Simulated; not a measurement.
# Ni4S4Sb4, r2SCAN: a self-consistent calculation at fixed positions

Program: an electronic-structure code (development build), plane waves with its own PAW datasets. The cell is a crystal's, with a point defect. It was generated, and needn't be a real material.

## Input

Lengths are in Å, energies in eV and positions fractional. Keys for the starting density, mixing and convergence are left out.

```yaml
crystal:
  lattice:
    - [6.033422, -0.016948, 0.045833]
    - [-0.016948, 6.066993, -0.049479]
    - [0.045833, -0.049479, 6.194681]
  atoms:
    - { symbol: Ni, position: [0.96993, 0.975297, 0.971437] }
    - { symbol: Ni, position: [0.531032, 0.017417, 0.473994] }
    - { symbol: Ni, position: [0.475163, 0.5176, 0.02535] }
    - { symbol: Ni, position: [0.025335, 0.47361, 0.528229] }
    - { symbol: S, position: [0.393307, 0.387608, 0.386151] }
    - { symbol: S, position: [0.105508, 0.607511, 0.897242] }
    - { symbol: Sb, position: [0.885874, 0.117042, 0.61142] }
    - { symbol: S, position: [0.616749, 0.879765, 0.115302] }
    - { symbol: S, position: [0.632065, 0.620241, 0.624409] }
    - { symbol: Sb, position: [0.86303, 0.371169, 0.123644] }
    - { symbol: Sb, position: [0.12212, 0.884606, 0.37119] }
    - { symbol: Sb, position: [0.377326, 0.133976, 0.87698] }
kpoints:
  mp_grid: { grid: [3, 3, 3], shift: [0.5, 0.0, 0.5] }
magnetization:
  spin_polarized: false
scf:
  occupations: { method: fermi_dirac, width: 0.0946 }
  lower_state_search: "off"
hamiltonian:
  pseudopotentials: { kind: paw }
  xc: r2scan
total_charge: -1
basis:
  ecutwfc: 500
```

## Result

- Free energy: -52990.3789 eV per cell, -4415.8649 eV per atom (its zero depends on the PAW datasets)
- Energy extrapolated to zero smearing: -52990.2738 eV per cell
- Valence electrons: 157
- k-points at the start of the run: 14
- Spin: not polarised

Electrons near each atom are the smooth valence density's integral over a sphere (radii in Å: Ni 1.38, S 1.32, Sb 1.40). The spheres may overlap, only waves up to 11 Å⁻¹ are summed, and the values aren't ionic charges.

| Atom | Electrons |
|---|---|
| Ni 1 | 17.80 |
| Ni 2 | 17.71 |
| Ni 3 | 17.65 |
| Ni 4 | 17.68 |
| S 5 | 5.24 |
| S 6 | 5.40 |
| Sb 7 | 13.54 |
| S 8 | 5.38 |
| S 9 | 5.13 |
| Sb 10 | 13.14 |
| Sb 11 | 13.32 |
| Sb 12 | 13.09 |

Long-wave Fourier components of the smooth valence density, as its integral over the cell times exp(-iG·r), in electrons:

| h k l | d, Å | Re | Im |
|---|---|---|---|
| 0 0 1 | 6.194 | -0.01 | -0.54 |
| 0 1 0 | 6.066 | 11.4 | -12.5 |
| 1 0 0 | 6.033 | 11.2 | 2.30 |
| 0 1 -1 | 4.369 | -15.8 | -4.88 |
| 1 0 1 | 4.354 | -7.75 | 3.17 |
| 0 1 1 | 4.299 | -1.49 | 7.19 |
| 1 0 -1 | 4.290 | -8.78 | -3.28 |
| 1 -1 0 | 4.289 | -4.54 | 2.63 |
| 1 1 0 | 4.266 | 8.05 | 3.16 |
| 1 -1 1 | 3.563 | 35.7 | -0.97 |
| 1 1 -1 | 3.515 | 36.9 | 4.86 |
| 1 1 1 | 3.512 | 26.4 | -9.70 |
| 1 -1 -1 | 3.490 | 45.3 | -13.2 |
| 0 0 2 | 3.097 | 55.2 | 0.15 |

This state isn't known to be the ground state.
